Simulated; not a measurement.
# PY, a composed functional: a self-consistent calculation at fixed positions

Program: an electronic-structure code (development build), plane waves with its own PAW datasets. The cell is a known structure type with other elements put in, then strained and with its atoms displaced. It was generated, and needn't be a real material.

## Input

Lengths are in Å, energies in eV and positions fractional. Keys for the starting density, mixing and convergence are left out.

```yaml
crystal:
  lattice:
    - [-0.006196, 2.854772, 2.868054]
    - [2.851925, -0.000786, 2.862644]
    - [2.85721, 2.854647, -0.006071]
  atoms:
    - { symbol: P, position: [0.939069, 0.021399, 0.91146] }
    - { symbol: "Y", position: [0.492394, 0.443054, 0.526688] }
kpoints:
  mp_grid: { grid: [5, 6, 5], shift: [0.5, 0.5, 0.5] }
magnetization:
  spin_polarized: false
scf:
  occupations: { method: fermi_dirac }
  lower_state_search: "off"
hamiltonian:
  pseudopotentials: { kind: paw }
  xc:
    exchange: { pbe: { weight: 1.0, kappa: 0.787, mu: 0.2736 } }
    correlation: lda
basis:
  ecutwfc: 420
```

## Result

- Free energy: -4707.2979 eV per cell, -2353.6490 eV per atom (its zero depends on the PAW datasets)
- Energy extrapolated to zero smearing: -4707.2976 eV per cell
- Valence electrons: 16
- k-points at the start of the run: 75
- Spin: not polarised

Electrons near each atom are the smooth valence density's integral over a sphere (radii in Å: P 1.39, Y 1.40). The spheres may overlap, only waves up to 11 Å⁻¹ are summed, and the values aren't ionic charges.

| Atom | Electrons |
|---|---|
| P 1 | 4.83 |
| Y 2 | 8.99 |

Long-wave Fourier components of the smooth valence density, as its integral over the cell times exp(-iG·r), in electrons:

| h k l | d, Å | Re | Im |
|---|---|---|---|
| 1 0 0 | 3.307 | -3.67 | 0.61 |
| 0 0 1 | 3.307 | -3.79 | 2.26 |
| 0 1 0 | 3.299 | -3.15 | -2.38 |
| 1 1 1 | 3.298 | -4.07 | 0.33 |
| 1 1 0 | 2.868 | 6.34 | 2.41 |
| 0 1 1 | 2.858 | 6.51 | 1.68 |
| 1 0 1 | 2.855 | 5.85 | 0.85 |
| 1 0 -1 | 2.029 | 3.25 | 0.57 |
| 0 1 -1 | 2.024 | 2.77 | 1.22 |
| 2 1 1 | 2.023 | 2.88 | 1.14 |
| 1 2 1 | 2.020 | 2.70 | 1.87 |
| 1 -1 0 | 2.020 | 3.01 | -0.69 |
| 1 1 2 | 2.019 | 2.94 | 0.54 |
| 1 1 -1 | 1.730 | -1.79 | -1.15 |

This state isn't known to be the ground state.
